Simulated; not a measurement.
# Cr3S4Se, r2SCAN: a self-consistent calculation at fixed positions

Program: an electronic-structure code (development build), plane waves with its own PAW datasets. The cell is a crystal's, with a point defect. It was generated, and needn't be a real material.

## Input

Lengths are in Å, energies in eV and positions fractional. Keys for the starting density, mixing and convergence are left out.

```yaml
crystal:
  lattice:
    - [0.006109, 3.669202, 0.010158]
    - [6.14832, 0.010146, 0.005317]
    - [-2.917065, 1.813095, -6.111529]
  atoms:
    - { symbol: Cr, position: [0.007397, 0.007337, 0.99752] }
    - { symbol: Cr, position: [0.263955, 0.728426, 0.453058] }
    - { symbol: Cr, position: [0.776842, 0.262851, 0.489923] }
    - { symbol: S, position: [0.3726, 0.015764, 0.257399] }
    - { symbol: S, position: [0.633182, 0.022221, 0.701085] }
    - { symbol: S, position: [0.866108, 0.427895, 0.244808] }
    - { symbol: S, position: [0.120344, 0.543743, 0.772118] }
    - { symbol: Se, position: [0.431191, 0.50805, 0.018689] }
kpoints:
  mp_grid: { grid: [5, 3, 3], shift: [0.5, 0.5, 0.0] }
magnetization:
  spin_polarized: false
scf:
  occupations: { method: fermi_dirac }
  lower_state_search: "off"
hamiltonian:
  pseudopotentials: { kind: paw }
  xc: r2scan
basis:
  ecutwfc: 500
```

## Result

- Free energy: -19246.4159 eV per cell, -2405.8020 eV per atom (its zero depends on the PAW datasets)
- Energy extrapolated to zero smearing: -19246.1689 eV per cell
- Valence electrons: 82
- k-points at the start of the run: 23
- Spin: not polarised

Electrons near each atom are the smooth valence density's integral over a sphere (radii in Å: Cr 1.40, S 1.32, Se 1.40). The spheres may overlap, only waves up to 11 Å⁻¹ are summed, and the values aren't ionic charges.

| Atom | Electrons |
|---|---|
| Cr 1 | 13.06 |
| Cr 2 | 13.02 |
| Cr 3 | 13.27 |
| S 4 | 5.40 |
| S 5 | 5.32 |
| S 6 | 5.52 |
| S 7 | 5.31 |
| Se 8 | 15.01 |

Long-wave Fourier components of the smooth valence density, as its integral over the cell times exp(-iG·r), in electrons:

| h k l | d, Å | Re | Im |
|---|---|---|---|
| 0 0 1 | 6.114 | 1.42 | -6.16 |
| 0 1 0 | 5.546 | -3.80 | -1.84 |
| 0 1 -1 | 5.439 | -1.22 | -0.83 |
| 1 0 0 | 3.520 | 0.34 | -5.21 |
| 1 0 1 | 3.509 | -3.09 | -4.67 |
| 0 1 1 | 3.436 | -0.75 | 2.47 |
| 0 1 -2 | 3.360 | 1.48 | -0.35 |
| 1 1 0 | 3.155 | 33.0 | 1.50 |
| 1 -1 1 | 3.146 | 33.3 | 4.08 |
| 0 2 -1 | 3.073 | 34.8 | -3.50 |
| 0 0 2 | 3.057 | 27.2 | 3.48 |
| 1 -1 0 | 2.817 | -6.80 | 7.51 |
| 1 1 1 | 2.813 | -5.39 | 0.24 |
| 1 1 -1 | 2.795 | 8.55 | 8.73 |

This state isn't known to be the ground state.
